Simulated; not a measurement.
# Ir3FeDy, a composed functional: a self-consistent calculation at fixed positions

Program: an electronic-structure code (development build), plane waves with its own PAW datasets. The cell is a known structure type with other elements put in, at an estimated volume. It was generated, and needn't be a real material.

## Input

Lengths are in Å, energies in eV and positions fractional. Keys for the starting density, mixing and convergence are left out.

```yaml
crystal:
  lattice:
    - [4.08216711, 0.0, 0.0]
    - [0.0, 4.08216711, 0.0]
    - [0.0, 0.0, 4.08216711]
  atoms:
    - { symbol: Ir, position: [0.5, 0.5, 0.0] }
    - { symbol: Ir, position: [0.0, 0.5, 0.5] }
    - { symbol: Ir, position: [0.5, 0.0, 0.5] }
    - { symbol: Fe, position: [0.5, 0.5, 0.5] }
    - { symbol: Dy, position: [0.0, 0.0, 0.0] }
kpoints:
  mp_grid: { grid: [5, 5, 5], shift: [0.5, 0.5, 0.5] }
magnetization:
  spin_polarized: false
scf:
  occupations: { method: gaussian, width: 0.2324 }
  lower_state_search: "off"
hamiltonian:
  pseudopotentials: { kind: paw }
  xc:
    exchange: { pbe: { weight: 1.0, kappa: 0.759, mu: 0.2645 } }
    correlation: lda
basis:
  ecutwfc: 420
```

## Result

- Free energy: -51516.2183 eV per cell, -10303.2437 eV per atom (its zero depends on the PAW datasets)
- Energy extrapolated to zero smearing: -51515.9345 eV per cell
- Valence electrons: 87
- k-points at the start of the run: 10
- Spin: not polarised

Electrons near each atom are the smooth valence density's integral over a sphere (radii in Å: Ir 1.40, Fe 1.40, Dy 1.40). The spheres may overlap, only waves up to 11 Å⁻¹ are summed, and the values aren't ionic charges.

| Atom | Electrons |
|---|---|
| Ir 1 | 16.90 |
| Ir 2 | 16.90 |
| Ir 3 | 16.90 |
| Fe 4 | 20.15 |
| Dy 5 | 18.33 |

Long-wave Fourier components of the smooth valence density, as its integral over the cell times exp(-iG·r), in electrons:

| h k l | d, Å | Re | Im |
|---|---|---|---|
| 0 0 1 | 4.082 | -10.5 | 0.00 |
| 0 1 0 | 4.082 | -10.5 | 0.00 |
| 1 0 0 | 4.082 | -10.5 | 0.00 |
| 0 1 1 | 2.886 | 13.9 | 0.00 |
| 0 1 -1 | 2.886 | 13.9 | 0.00 |
| 1 0 1 | 2.886 | 13.9 | 0.00 |
| 1 0 -1 | 2.886 | 13.9 | 0.00 |
| 1 1 0 | 2.886 | 13.9 | 0.00 |
| 1 -1 0 | 2.886 | 13.9 | 0.00 |
| 1 1 1 | 2.357 | 23.1 | 0.00 |
| 1 1 -1 | 2.357 | 23.1 | 0.00 |
| 1 -1 1 | 2.357 | 23.1 | 0.00 |
| 1 -1 -1 | 2.357 | 23.1 | 0.00 |
| 0 0 2 | 2.041 | 35.3 | 0.00 |

A later search on this cell and these settings reached a state 4.6 meV per atom lower, so the state above isn't the ground state.
